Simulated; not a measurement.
# Co6S4Sn4, PBE: a self-consistent calculation at fixed positions

Program: an electronic-structure code (development build), plane waves with its own PAW datasets. The cell is a slab in vacuum. It was generated, and needn't be a real material.

## Input

Lengths are in Å, energies in eV and positions fractional. Keys for the starting density, mixing and convergence are left out.

```yaml
crystal:
  lattice:
    - [5.342991, 0.0, 0.0]
    - [-2.672716, -4.554671, 0.0]
    - [0.0, 0.0, 20.777188]
  atoms:
    - { symbol: Co, position: [0.427269, 0.061166, 0.040295] }
    - { symbol: Co, position: [0.030868, 0.320963, 0.237741] }
    - { symbol: Co, position: [0.289286, 0.202989, 0.140882] }
    - { symbol: Co, position: [0.920732, 0.531568, 0.343753] }
    - { symbol: Co, position: [0.43247, 0.537798, 0.035441] }
    - { symbol: Co, position: [0.057489, 0.818347, 0.227729] }
    - { symbol: S, position: [0.828963, 0.514944, 0.087167] }
    - { symbol: S, position: [0.348604, 0.749378, 0.294351] }
    - { symbol: S, position: [0.823518, 0.005717, 0.163069] }
    - { symbol: S, position: [0.50388, 0.34361, 0.375795] }
    - { symbol: Sn, position: [0.338943, 0.669797, 0.134413] }
    - { symbol: Sn, position: [0.912556, 0.058621, 0.33436] }
    - { symbol: Sn, position: [0.94416, 0.0719, 0.034016] }
    - { symbol: Sn, position: [0.630521, 0.404342, 0.225607] }
kpoints:
  mp_grid: { grid: [4, 4, 1], shift: [0.0, 0.5, 0.0] }
magnetization:
  spin_polarized: false
scf:
  occupations: { method: fermi_dirac }
  lower_state_search: "off"
hamiltonian:
  pseudopotentials: { kind: paw }
  xc: pbe
basis:
  ecutwfc: 420
```

## Result

- Free energy: -58457.1201 eV per cell, -4175.5086 eV per atom (its zero depends on the PAW datasets)
- Energy extrapolated to zero smearing: -58456.8383 eV per cell
- Valence electrons: 182
- k-points at the start of the run: 8
- Spin: not polarised

Electrons near each atom are the smooth valence density's integral over a sphere (radii in Å: Co 1.39, S 1.32, Sn 1.40). The spheres may overlap, only waves up to 11 Å⁻¹ are summed, and the values aren't ionic charges.

| Atom | Electrons |
|---|---|
| Co 1 | 16.54 |
| Co 2 | 17.33 |
| Co 3 | 17.23 |
| Co 4 | 17.04 |
| Co 5 | 16.76 |
| Co 6 | 17.14 |
| S 7 | 5.30 |
| S 8 | 5.44 |
| S 9 | 5.74 |
| S 10 | 5.33 |
| Sn 11 | 12.66 |
| Sn 12 | 12.30 |
| Sn 13 | 12.31 |
| Sn 14 | 12.56 |

Long-wave Fourier components of the smooth valence density, as its integral over the cell times exp(-iG·r), in electrons:

| h k l | d, Å | Re | Im |
|---|---|---|---|
| 0 0 1 | 20.777 | 57.8 | -125 |
| 0 0 2 | 10.389 | -25.7 | -35.6 |
| 0 0 3 | 6.926 | 23.9 | -10.7 |
| 0 0 4 | 5.194 | 12.3 | -29.9 |
| 1 -1 0 | 4.609 | 9.73 | -5.69 |
| 1 0 0 | 4.608 | 14.3 | -15.9 |
| 0 1 0 | 4.555 | -7.89 | -17.5 |
| 1 -1 1 | 4.500 | 7.22 | 4.42 |
| 1 -1 -1 | 4.500 | 23.8 | 7.63 |
| 1 0 1 | 4.499 | -33.4 | -49.9 |
| 1 0 -1 | 4.499 | -17.8 | 1.30 |
| 0 1 1 | 4.449 | -0.63 | 3.49 |
| 0 1 -1 | 4.449 | 20.9 | -18.2 |
| 1 -1 2 | 4.213 | 12.0 | -5.23 |

This state isn't known to be the ground state.
